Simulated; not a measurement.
# HgAs2O6, a composed functional: a self-consistent calculation at fixed positions

Program: an electronic-structure code (development build), plane waves with its own PAW datasets. The cell is disordered. It was generated, and needn't be a real material.

## Input

Lengths are in Å, energies in eV and positions fractional. Keys for the starting density, mixing and convergence are left out.

```yaml
crystal:
  lattice:
    - [5.886131, -0.87497, 0.027612]
    - [0.248867, 4.697271, 1.2516]
    - [0.345418, 0.110693, 3.892801]
  atoms:
    - { symbol: Hg, position: [0.35842, 0.57192, 0.590944] }
    - { symbol: As, position: [0.988192, 0.540778, 0.184918] }
    - { symbol: As, position: [0.552327, 0.229968, 0.191932] }
    - { symbol: O, position: [0.687999, 0.825773, 0.063139] }
    - { symbol: O, position: [0.399933, 0.001871, 0.795182] }
    - { symbol: O, position: [0.766117, 0.588624, 0.70522] }
    - { symbol: O, position: [0.170473, 0.142927, 0.477444] }
    - { symbol: O, position: [0.885577, 0.96866, 0.36797] }
    - { symbol: O, position: [0.768442, 0.192274, 0.676186] }
kpoints:
  mp_grid: { grid: [3, 4, 5], shift: [0.5, 0.0, 0.0] }
magnetization:
  spin_polarized: false
scf:
  occupations: { method: fermi_dirac, width: 0.0305 }
  lower_state_search: "off"
hamiltonian:
  pseudopotentials: { kind: paw }
  xc: { exchange: { pbe: 0.48, slater: 0.52 }, correlation: lyp }
basis:
  ecutwfc: 420
```

## Result

- Free energy: -26510.5023 eV per cell, -2945.6114 eV per atom (its zero depends on the PAW datasets)
- Energy extrapolated to zero smearing: -26510.4954 eV per cell
- Valence electrons: 86
- k-points at the start of the run: 31
- Spin: not polarised

Electrons near each atom are the smooth valence density's integral over a sphere (radii in Å: Hg 1.40, As 1.40, O 0.95). The spheres may overlap, only waves up to 11 Å⁻¹ are summed, and the values aren't ionic charges.

| Atom | Electrons |
|---|---|
| Hg 1 | 18.53 |
| As 2 | 13.53 |
| As 3 | 13.64 |
| O 4 | 5.34 |
| O 5 | 5.36 |
| O 6 | 5.38 |
| O 7 | 5.33 |
| O 8 | 5.28 |
| O 9 | 5.35 |

Long-wave Fourier components of the smooth valence density, as the integral over the cell of the density times exp(-iG·r), in electrons:

| h k l | d, Å | Re | Im |
|---|---|---|---|
| 1 0 0 | 5.884 | -8.83 | 3.23 |
| 0 1 0 | 4.627 | -11.2 | -2.61 |
| 1 -1 0 | 3.872 | -6.15 | 0.76 |
| 0 0 1 | 3.717 | -9.48 | -5.18 |
| 0 1 1 | 3.442 | -2.76 | -0.54 |
| 1 1 0 | 3.441 | -1.62 | 12.7 |
| 1 0 1 | 3.327 | 7.19 | 2.40 |
| 1 1 1 | 2.998 | -4.15 | 12.3 |
| 1 0 -1 | 2.986 | -6.28 | 20.2 |
| 1 -1 -1 | 2.945 | -0.88 | -17.4 |
| 2 0 0 | 2.942 | 3.04 | 10.9 |
| 2 -1 0 | 2.631 | 6.33 | -2.79 |
| 0 1 -1 | 2.550 | 9.18 | 0.84 |
| 1 -1 1 | 2.478 | -19.1 | -6.63 |

This state isn't known to be the ground state.
